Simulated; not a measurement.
# B12, r2SCAN: a self-consistent calculation at fixed positions

Program: an electronic-structure code (development build), plane waves with its own PAW datasets. The cell is strained, with displaced atoms. It was generated, and needn't be a real material.

## Input

Lengths are in Å, energies in eV and positions fractional. Keys for the starting density, mixing and convergence are left out.

```yaml
crystal:
  lattice:
    - [4.92784, -0.127889, 0.101562]
    - [-2.574675, 4.234845, 0.05385]
    - [-2.414154, 1.557363, 4.311685]
  atoms:
    - { symbol: B, position: [0.010304, 0.993941, 0.662521] }
    - { symbol: B, position: [0.0255, 0.337021, 0.688528] }
    - { symbol: B, position: [0.656953, 0.988, 0.6936] }
    - { symbol: B, position: [0.97584, 0.995429, 0.31953] }
    - { symbol: B, position: [0.345608, 0.992641, 0.329808] }
    - { symbol: B, position: [0.993134, 0.648894, 0.331239] }
    - { symbol: B, position: [0.193318, 0.765645, 0.072275] }
    - { symbol: B, position: [0.224576, 0.380946, 0.052335] }
    - { symbol: B, position: [0.636589, 0.768723, 0.072666] }
    - { symbol: B, position: [0.766631, 0.207388, 0.93538] }
    - { symbol: B, position: [0.351992, 0.216962, 0.928588] }
    - { symbol: B, position: [0.782576, 0.635898, 0.94022] }
kpoints:
  mp_grid: { grid: [5, 5, 4], shift: [0.5, 0.0, 0.5] }
magnetization:
  spin_polarized: false
scf:
  occupations: { method: fermi_dirac, width: 0.0464 }
  lower_state_search: "off"
hamiltonian:
  pseudopotentials: { kind: paw }
  xc: r2scan
basis:
  ecutwfc: 500
```

## Result

- Free energy: -1877.3174 eV per cell, -156.4431 eV per atom (its zero depends on the PAW datasets)
- Energy extrapolated to zero smearing: -1877.3174 eV per cell
- Valence electrons: 36
- k-points at the start of the run: 50
- Spin: not polarised

Electrons near each atom are the smooth valence density's integral over a sphere (radii in Å: B 1.15). The spheres may overlap, only waves up to 11 Å⁻¹ are summed, and the values aren't ionic charges.

| Atom | Electrons |
|---|---|
| B 1 | 3.52 |
| B 2 | 3.78 |
| B 3 | 3.63 |
| B 4 | 3.59 |
| B 5 | 3.49 |
| B 6 | 3.77 |
| B 7 | 3.47 |
| B 8 | 3.43 |
| B 9 | 3.61 |
| B 10 | 3.32 |
| B 11 | 3.54 |
| B 12 | 3.58 |

Long-wave Fourier components of the smooth valence density, as its integral over the cell times exp(-iG·r), in electrons:

| h k l | d, Å | Re | Im |
|---|---|---|---|
| 0 0 1 | 4.321 | 5.54 | 0.12 |
| 1 -1 -1 | 4.101 | 5.33 | -0.20 |
| 1 0 0 | 4.014 | 4.90 | -0.03 |
| 0 1 0 | 3.906 | 4.28 | 0.51 |
| 1 -1 0 | 3.624 | 1.13 | 0.28 |
| 0 1 1 | 3.586 | 1.21 | 0.11 |
| 1 0 -1 | 3.396 | 0.32 | 0.36 |
| 1 0 1 | 2.631 | -4.09 | 0.02 |
| 1 -1 -2 | 2.583 | -3.53 | -0.08 |
| 0 1 -1 | 2.497 | -4.58 | -0.18 |
| 1 -2 -1 | 2.475 | -1.93 | -0.07 |
| 2 -1 -1 | 2.460 | -2.24 | -0.65 |
| 1 1 0 | 2.363 | -1.90 | 0.51 |
| 0 1 2 | 2.252 | -1.28 | 0.15 |

This state isn't known to be the ground state.
